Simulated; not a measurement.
# CrS2AgMgAlF5, r2SCAN: a self-consistent calculation at fixed positions

Program: an electronic-structure code (development build), plane waves with its own PAW datasets. The cell is a stack of two films. It was generated, and needn't be a real material.

## Input

Lengths are in Å, energies in eV and positions fractional. Keys for the starting density, mixing and convergence are left out.

```yaml
crystal:
  lattice:
    - [3.574743, 0.112239, -0.030798]
    - [1.973437, 5.797252, 0.032145]
    - [-0.070824, 0.065952, 8.09114]
  atoms:
    - { symbol: Cr, position: [0.054906, 0.524134, 0.060227] }
    - { symbol: S, position: [0.994974, 0.659355, 0.376624] }
    - { symbol: S, position: [0.663962, 0.313249, 0.188005] }
    - { symbol: Ag, position: [0.836175, 0.964615, 0.131628] }
    - { symbol: Mg, position: [0.632789, 0.541318, 0.75987] }
    - { symbol: Al, position: [0.967167, 0.951451, 0.518418] }
    - { symbol: F, position: [0.825127, 0.229877, 0.623923] }
    - { symbol: F, position: [0.533734, 0.826354, 0.888902] }
    - { symbol: F, position: [0.463335, 0.950346, 0.509687] }
    - { symbol: F, position: [0.234497, 0.373073, 0.839708] }
    - { symbol: F, position: [0.037649, 0.713858, 0.644968] }
kpoints:
  mp_grid: { grid: [5, 3, 3], shift: [0.5, 0.5, 0.0] }
magnetization:
  spin_polarized: true
scf:
  occupations: { method: fermi_dirac }
hamiltonian:
  pseudopotentials: { kind: paw }
  xc: r2scan
basis:
  ecutwfc: 500
```

## Result

- Free energy: -19320.3801 eV per cell, -1756.3982 eV per atom (its zero depends on the PAW datasets)
- Energy extrapolated to zero smearing: -19320.3485 eV per cell
- Valence electrons: 93
- k-points at the start of the run: 23
- Spin: collinear
- Total spin moment of the cell: about 3.0 μB

Electrons near each atom are the smooth valence density's integral over a sphere (radii in Å: Cr 1.40, S 1.32, Ag 1.40, Mg 1.40, Al 1.40, F 0.96). The spheres may overlap, only waves up to 11 Å⁻¹ are summed, and the values aren't ionic charges. The spin moments are the program's own, from other spheres that don't overlap.

| Atom | Electrons | Spin moment, μB |
|---|---|---|
| Cr 1 | 13.20 | 2.85 |
| S 2 | 5.40 | -0.23 |
| S 3 | 5.69 | -0.14 |
| Ag 4 | 18.35 | -0.03 |
| Mg 5 | 9.18 | 0.00 |
| Al 6 | 4.32 | 0.00 |
| F 7 | 6.77 | 0.00 |
| F 8 | 6.70 | 0.02 |
| F 9 | 6.87 | -0.02 |
| F 10 | 6.75 | 0.02 |
| F 11 | 6.86 | -0.01 |

Long-wave Fourier components of the smooth valence density, as its integral over the cell times exp(-iG·r), in electrons:

| h k l | d, Å | Re | Im |
|---|---|---|---|
| 0 0 1 | 8.089 | 13.7 | 3.44 |
| 0 1 0 | 5.732 | -2.84 | 10.9 |
| 0 1 1 | 4.715 | -6.91 | -13.5 |
| 0 1 -1 | 4.639 | -6.24 | 13.9 |
| 0 0 2 | 4.045 | 0.14 | -21.6 |
| 1 1 0 | 3.471 | -6.93 | 14.9 |
| 1 0 0 | 3.347 | 11.0 | 14.5 |
| 0 1 2 | 3.332 | 5.63 | -5.28 |
| 0 1 -2 | 3.278 | 10.4 | 13.2 |
| 1 1 -1 | 3.204 | -23.5 | 10.6 |
| 1 1 1 | 3.175 | 8.98 | 9.14 |
| 1 0 -1 | 3.117 | 0.34 | 13.0 |
| 1 0 1 | 3.069 | 11.3 | -8.78 |
| 0 2 0 | 2.866 | 14.1 | 8.20 |

This state isn't known to be the ground state.
